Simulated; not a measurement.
# As4Er2Ni8, PBE: a self-consistent calculation at fixed positions

Program: an electronic-structure code (development build), plane waves with its own PAW datasets. The cell matches entry 1529069 of the Crystallography Open Database, at 0.975 times its volume per atom.

## Input

Lengths are in Å, energies in eV and positions fractional. Keys for the starting density, mixing and convergence are left out.

```yaml
crystal:
  lattice:
    - [7.156571, 0.0, 0.0]
    - [0.0, 7.156571, 0.0]
    - [0.0, 0.0, 3.726253]
  atoms:
    - { symbol: As, position: [0.216, 0.784, 0.0] }
    - { symbol: As, position: [0.716, 0.716, 0.5] }
    - { symbol: As, position: [0.784, 0.216, 0.0] }
    - { symbol: As, position: [0.284, 0.284, 0.5] }
    - { symbol: Er, position: [0.0, 0.0, 0.5] }
    - { symbol: Er, position: [0.5, 0.5, 0.0] }
    - { symbol: Ni, position: [0.3482, 0.0926, 0.0] }
    - { symbol: Ni, position: [0.4074, 0.8482, 0.5] }
    - { symbol: Ni, position: [0.6518, 0.9074, 0.0] }
    - { symbol: Ni, position: [0.5926, 0.1518, 0.5] }
    - { symbol: Ni, position: [0.8482, 0.4074, 0.5] }
    - { symbol: Ni, position: [0.9074, 0.6518, 0.0] }
    - { symbol: Ni, position: [0.1518, 0.5926, 0.5] }
    - { symbol: Ni, position: [0.0926, 0.3482, 0.0] }
kpoints:
  mp_grid: { grid: [3, 3, 5], shift: [0.5, 0.5, 0.5] }
magnetization:
  spin_polarized: false
scf:
  occupations: { method: fermi_dirac }
  lower_state_search: "off"
hamiltonian:
  pseudopotentials: { kind: paw }
  xc: pbe
basis:
  ecutwfc: 420
```

## Result

- Free energy: -90322.7510 eV per cell, -6451.6251 eV per atom (its zero depends on the PAW datasets)
- Energy extrapolated to zero smearing: -90322.0792 eV per cell
- Valence electrons: 248
- k-points at the start of the run: 9
- Spin: not polarised

Electrons near each atom are the smooth valence density's integral over a sphere (radii in Å: As 1.40, Er 1.40, Ni 1.38). The spheres may overlap, only waves up to 11 Å⁻¹ are summed, and the values aren't ionic charges.

| Atom | Electrons |
|---|---|
| As 1 | 14.59 |
| As 2 | 14.59 |
| As 3 | 14.59 |
| As 4 | 14.59 |
| Er 5 | 20.22 |
| Er 6 | 20.22 |
| Ni 7 | 17.98 |
| Ni 8 | 17.98 |
| Ni 9 | 17.98 |
| Ni 10 | 17.98 |
| Ni 11 | 17.98 |
| Ni 12 | 17.98 |
| Ni 13 | 17.98 |
| Ni 14 | 17.98 |

Long-wave Fourier components of the smooth valence density, as its integral over the cell times exp(-iG·r), in electrons:

| h k l | d, Å | Re | Im |
|---|---|---|---|
| 1 1 0 | 5.061 | -23.1 | 0.00 |
| 1 -1 0 | 5.061 | -23.1 | 0.00 |
| 0 2 0 | 3.578 | -4.44 | 0.00 |
| 2 0 0 | 3.578 | -4.44 | 0.00 |
| 0 1 1 | 3.305 | -7.17 | 0.00 |
| 0 1 -1 | 3.305 | -7.17 | 0.00 |
| 1 0 1 | 3.305 | -7.17 | 0.00 |
| 1 0 -1 | 3.305 | -7.17 | 0.00 |
| 1 2 0 | 3.200 | 3.97 | 0.00 |
| 1 -2 0 | 3.200 | -3.97 | 0.00 |
| 2 1 0 | 3.200 | 3.97 | 0.00 |
| 2 -1 0 | 3.200 | -3.97 | 0.00 |
| 1 1 1 | 3.001 | -10.5 | 0.00 |
| 1 1 -1 | 3.001 | -10.5 | 0.00 |

This state isn't known to be the ground state.
